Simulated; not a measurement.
# RhK2Br6, PBE: a self-consistent calculation at fixed positions

Program: an electronic-structure code (development build), plane waves with its own PAW datasets. The cell is a known structure type with other elements put in, then strained and with its atoms displaced. It was generated, and needn't be a real material.

## Input

Lengths are in Å, energies in eV and positions fractional. Keys for the starting density, mixing and convergence are left out.

```yaml
crystal:
  lattice:
    - [0.038263, 5.249548, 5.025562]
    - [5.316678, 0.012253, 5.051571]
    - [5.165969, 5.124849, 0.162962]
  atoms:
    - { symbol: Rh, position: [0.0136, 0.980362, 0.009237] }
    - { symbol: K, position: [0.247244, 0.233513, 0.264993] }
    - { symbol: K, position: [0.744335, 0.759493, 0.751776] }
    - { symbol: Br, position: [0.760553, 0.23869, 0.245976] }
    - { symbol: Br, position: [0.237283, 0.767182, 0.238255] }
    - { symbol: Br, position: [0.262491, 0.734927, 0.769625] }
    - { symbol: Br, position: [0.760641, 0.219486, 0.774499] }
    - { symbol: Br, position: [0.245172, 0.237905, 0.761713] }
    - { symbol: Br, position: [0.772441, 0.764365, 0.244401] }
kpoints:
  mp_grid: { grid: [3, 3, 3], shift: [0.0, 0.5, 0.0] }
magnetization:
  spin_polarized: false
scf:
  occupations: { method: fermi_dirac }
  lower_state_search: "off"
hamiltonian:
  pseudopotentials: { kind: paw }
  xc: pbe
basis:
  ecutwfc: 420
```

## Result

- Free energy: -26185.8797 eV per cell, -2909.5422 eV per atom (its zero depends on the PAW datasets)
- Energy extrapolated to zero smearing: -26185.7532 eV per cell
- Valence electrons: 77
- k-points at the start of the run: 14
- Spin: not polarised

Electrons near each atom are the smooth valence density's integral over a sphere (radii in Å: Rh 1.40, K 1.40, Br 1.40). The spheres may overlap, only waves up to 11 Å⁻¹ are summed, and the values aren't ionic charges.

| Atom | Electrons |
|---|---|
| Rh 1 | 16.43 |
| K 2 | 7.79 |
| K 3 | 7.79 |
| Br 4 | 6.03 |
| Br 5 | 6.15 |
| Br 6 | 6.05 |
| Br 7 | 6.06 |
| Br 8 | 6.09 |
| Br 9 | 6.20 |

Long-wave Fourier components of the smooth valence density, as its integral over the cell times exp(-iG·r), in electrons:

| h k l | d, Å | Re | Im |
|---|---|---|---|
| 1 1 1 | 5.993 | 16.9 | -0.44 |
| 0 1 0 | 5.967 | 18.4 | 1.85 |
| 1 0 0 | 5.927 | 16.3 | -1.30 |
| 0 0 1 | 5.738 | 16.7 | -0.88 |
| 0 1 1 | 5.218 | 10.6 | 0.76 |
| 1 0 1 | 5.179 | 10.4 | -3.37 |
| 1 1 0 | 4.953 | 10.5 | 1.09 |
| 1 -1 0 | 3.718 | 16.1 | -1.38 |
| 1 2 1 | 3.662 | 16.1 | 2.19 |
| 1 1 2 | 3.635 | 16.0 | -1.46 |
| 2 1 1 | 3.630 | 16.1 | -0.94 |
| 0 1 -1 | 3.531 | 15.8 | 3.29 |
| 1 0 -1 | 3.527 | 15.9 | 1.35 |
| 0 2 1 | 3.174 | 11.2 | 2.08 |

This state isn't known to be the ground state.
